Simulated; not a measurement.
# Sn2Hf2Pd2, PBE: a self-consistent calculation at fixed positions

Program: an electronic-structure code (development build), plane waves with its own PAW datasets. The cell is strained, with displaced atoms. It was generated, and needn't be a real material.

## Input

Lengths are in Å, energies in eV and positions fractional. Keys for the starting density, mixing and convergence are left out.

```yaml
crystal:
  lattice:
    - [-3.162721, -0.011574, 3.139175]
    - [3.172259, 0.002866, 3.148713]
    - [0.014439, 6.347124, -0.008708]
  atoms:
    - { symbol: Sn, position: [0.002618, 0.983259, 0.487822] }
    - { symbol: Sn, position: [0.494075, 0.490921, 0.996267] }
    - { symbol: Hf, position: [0.998112, 0.003442, 0.010082] }
    - { symbol: Hf, position: [0.504798, 0.496295, 0.495182] }
    - { symbol: Pd, position: [0.995256, 0.492009, 0.262518] }
    - { symbol: Pd, position: [0.483951, 0.000585, 0.742162] }
kpoints:
  mp_grid: { grid: [4, 4, 3], shift: [0.5, 0.0, 0.5] }
magnetization:
  spin_polarized: false
scf:
  occupations: { method: fermi_dirac }
  lower_state_search: "off"
hamiltonian:
  pseudopotentials: { kind: paw }
  xc: pbe
basis:
  ecutwfc: 420
```

## Result

- Free energy: -57440.8425 eV per cell, -9573.4738 eV per atom (its zero depends on the PAW datasets)
- Energy extrapolated to zero smearing: -57440.8382 eV per cell
- Valence electrons: 116
- k-points at the start of the run: 24
- Spin: not polarised

Electrons near each atom are the smooth valence density's integral over a sphere (radii in Å: Sn 1.40, Hf 1.40, Pd 1.40). The spheres may overlap, only waves up to 11 Å⁻¹ are summed, and the values aren't ionic charges.

| Atom | Electrons |
|---|---|
| Sn 1 | 12.49 |
| Sn 2 | 12.43 |
| Hf 3 | 23.88 |
| Hf 4 | 23.95 |
| Pd 5 | 17.69 |
| Pd 6 | 17.59 |

Long-wave Fourier components of the smooth valence density, as the integral over the cell of the density times exp(-iG·r), in electrons:

| h k l | d, Å | Re | Im |
|---|---|---|---|
| 0 0 1 | 6.347 | -2.10 | -2.78 |
| 0 1 0 | 4.470 | -0.02 | -1.24 |
| 1 0 0 | 4.456 | 0.08 | -0.73 |
| 0 1 1 | 3.656 | 19.7 | 23.5 |
| 1 0 -1 | 3.656 | 17.6 | 27.6 |
| 0 1 -1 | 3.652 | 20.8 | -26.4 |
| 1 0 1 | 3.638 | 21.1 | -28.6 |
| 0 0 2 | 3.174 | 28.6 | 1.22 |
| 1 -1 0 | 3.167 | 28.7 | -2.58 |
| 1 1 0 | 3.144 | 28.6 | -0.89 |
| 1 -1 -1 | 2.839 | 0.15 | 4.22 |
| 1 -1 1 | 2.829 | 2.80 | 0.32 |
| 1 1 -1 | 2.820 | 1.19 | 2.09 |
| 1 1 1 | 2.814 | 1.60 | -1.87 |

This state isn't known to be the ground state.
